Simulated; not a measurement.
# Li4Co2Sn2S8, a composed functional: a self-consistent calculation at fixed positions

Program: an electronic-structure code (development build), plane waves with its own PAW datasets. The cell is a slab in vacuum. It was generated, and needn't be a real material.

## Input

Lengths are in Å, energies in eV and positions fractional. Keys for the starting density, mixing and convergence are left out.

```yaml
crystal:
  lattice:
    - [6.494546, 0.0, 0.0]
    - [-0.03969, -8.080357, 0.0]
    - [0.0, 0.0, 22.19848761]
  atoms:
    - { symbol: Li, position: [0.296087, 0.44794, 0.39094841] }
    - { symbol: Li, position: [0.799938, 0.928851, 0.60004409] }
    - { symbol: Li, position: [0.3451, 0.205871, 0.53154701] }
    - { symbol: Li, position: [0.84275, 0.740843, 0.42997565] }
    - { symbol: Co, position: [0.798298, 0.208257, 0.44837372] }
    - { symbol: Co, position: [0.359003, 0.712833, 0.54735094] }
    - { symbol: Sn, position: [0.329503, 0.939336, 0.39391559] }
    - { symbol: Sn, position: [0.813902, 0.466673, 0.61709103] }
    - { symbol: S, position: [0.430015, 0.232316, 0.43121508] }
    - { symbol: S, position: [0.934109, 0.709019, 0.54096407] }
    - { symbol: S, position: [0.890328, 0.980506, 0.38290897] }
    - { symbol: S, position: [0.41252, 0.455797, 0.59700818] }
    - { symbol: S, position: [0.404146, 0.959413, 0.59204976] }
    - { symbol: S, position: [0.923593, 0.491365, 0.39363061] }
    - { symbol: S, position: [0.415476, 0.721558, 0.43874114] }
    - { symbol: S, position: [0.944276, 0.216364, 0.54355534] }
kpoints:
  mp_grid: { grid: [3, 3, 1], shift: [0.5, 0.0, 0.0] }
magnetization:
  spin_polarized: false
scf:
  occupations: { method: cold, width: 0.0124 }
  lower_state_search: "off"
hamiltonian:
  pseudopotentials: { kind: paw }
  xc: { exchange: { b88: 0.72, rpbe: 0.28 }, correlation: pbe }
efield:
  axis: 3
  dipole_correction: true
  amplitude: 0.202
basis:
  ecutwfc: 420
```

## Result

- Free energy: -30415.4731 eV per cell, -1900.9671 eV per atom (its zero depends on the PAW datasets)
- Energy extrapolated to zero smearing: -30415.4727 eV per cell
- Valence electrons: 122
- k-points at the start of the run: 5
- Spin: not polarised

Electrons near each atom are the smooth valence density's integral over a sphere (radii in Å: Li 1.40, Co 1.39, Sn 1.40, S 1.32). The spheres may overlap, only waves up to 11 Å⁻¹ are summed, and the values aren't ionic charges.

| Atom | Electrons |
|---|---|
| Li 1 | 2.85 |
| Li 2 | 2.52 |
| Li 3 | 2.80 |
| Li 4 | 3.03 |
| Co 5 | 16.17 |
| Co 6 | 16.25 |
| Sn 7 | 12.37 |
| Sn 8 | 12.02 |
| S 9 | 5.31 |
| S 10 | 5.14 |
| S 11 | 5.14 |
| S 12 | 5.17 |
| S 13 | 5.18 |
| S 14 | 5.10 |
| S 15 | 5.53 |
| S 16 | 5.18 |

Long-wave Fourier components of the smooth valence density, as its integral over the cell times exp(-iG·r), in electrons:

| h k l | d, Å | Re | Im |
|---|---|---|---|
| 0 0 1 | 22.198 | -105 | -3.23 |
| 0 0 2 | 11.099 | 60.8 | 4.82 |
| 0 1 0 | 8.080 | -0.40 | 2.67 |
| 0 1 1 | 7.593 | -4.52 | -17.3 |
| 0 1 -1 | 7.593 | 4.07 | 12.7 |
| 0 0 3 | 7.399 | -10.7 | -4.00 |
| 0 1 2 | 6.533 | 11.1 | 23.6 |
| 0 1 -2 | 6.533 | -8.01 | -20.9 |
| 1 0 0 | 6.495 | -5.74 | 2.45 |
| 1 0 1 | 6.233 | 2.75 | -3.43 |
| 1 0 -1 | 6.233 | 8.72 | 0.65 |
| 1 0 2 | 5.605 | -3.54 | 2.48 |
| 1 0 -2 | 5.605 | -6.96 | -4.27 |
| 0 0 4 | 5.550 | -26.3 | 1.19 |

This state isn't known to be the ground state.
